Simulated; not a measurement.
# Si4Cu4Tb3, PBE: a self-consistent calculation at fixed positions

Program: an electronic-structure code (development build), plane waves with its own PAW datasets. The cell is strained, with displaced atoms. It was generated, and needn't be a real material.

## Input

Lengths are in Å, energies in eV and positions fractional. Keys for the starting density, mixing and convergence are left out.

```yaml
crystal:
  lattice:
    - [0.045707, 0.038824, 4.140742]
    - [0.004097, -6.52873, -0.061463]
    - [6.839433, 3.240657, -1.963776]
  atoms:
    - { symbol: Si, position: [0.230607, 0.729492, 0.441133] }
    - { symbol: Si, position: [0.755096, 0.306732, 0.564429] }
    - { symbol: Cu, position: [0.302124, 0.138246, 0.652395] }
    - { symbol: Cu, position: [0.633649, 0.839955, 0.306192] }
    - { symbol: Cu, position: [0.306852, 0.50103, 0.65006] }
    - { symbol: Cu, position: [0.674587, 0.481855, 0.334794] }
    - { symbol: Si, position: [0.504015, 0.83291, 0.001146] }
    - { symbol: Si, position: [0.522022, 0.190332, 0.024862] }
    - { symbol: Tb, position: [0.082357, 0.10905, 0.230514] }
    - { symbol: Tb, position: [0.85155, 0.877953, 0.762518] }
    - { symbol: Tb, position: [0.960602, 0.502591, 0.998635] }
kpoints:
  mp_grid: { grid: [5, 3, 3], shift: [0.5, 0.0, 0.5] }
magnetization:
  spin_polarized: false
scf:
  occupations: { method: fermi_dirac }
  lower_state_search: "off"
hamiltonian:
  pseudopotentials: { kind: paw }
  xc: pbe
basis:
  ecutwfc: 420
```

## Result

- Free energy: -58865.0548 eV per cell, -5351.3686 eV per atom (its zero depends on the PAW datasets)
- Energy extrapolated to zero smearing: -58863.8523 eV per cell
- Valence electrons: 149
- k-points at the start of the run: 23
- Spin: not polarised

Electrons near each atom are the smooth valence density's integral over a sphere (radii in Å: Si 1.40, Cu 1.40, Tb 1.40). The spheres may overlap, only waves up to 11 Å⁻¹ are summed, and the values aren't ionic charges.

| Atom | Electrons |
|---|---|
| Si 1 | 3.42 |
| Si 2 | 3.46 |
| Cu 3 | 18.65 |
| Cu 4 | 18.75 |
| Cu 5 | 18.78 |
| Cu 6 | 18.81 |
| Si 7 | 3.79 |
| Si 8 | 3.73 |
| Tb 9 | 17.08 |
| Tb 10 | 17.01 |
| Tb 11 | 16.92 |

Long-wave Fourier components of the smooth valence density, as its integral over the cell times exp(-iG·r), in electrons:

| h k l | d, Å | Re | Im |
|---|---|---|---|
| 0 0 1 | 6.863 | -15.3 | -3.31 |
| 0 1 0 | 5.899 | -4.99 | 0.77 |
| 0 1 -1 | 5.892 | -3.83 | 3.26 |
| 1 0 0 | 3.988 | 1.30 | 4.12 |
| 1 0 -1 | 3.939 | -3.75 | 5.82 |
| 0 1 1 | 3.749 | 3.51 | 2.96 |
| 0 1 -2 | 3.744 | -4.73 | -1.87 |
| 1 -1 0 | 3.526 | 31.4 | 2.14 |
| 1 1 -1 | 3.466 | 34.5 | 5.85 |
| 0 0 2 | 3.432 | -36.2 | -7.21 |
| 0 2 -1 | 3.264 | -2.59 | -0.82 |
| 1 -1 1 | 3.159 | -19.1 | 1.09 |
| 1 1 0 | 3.119 | -22.4 | -8.41 |
| 1 -1 -1 | 3.114 | -20.2 | -3.23 |

This state isn't known to be the ground state.
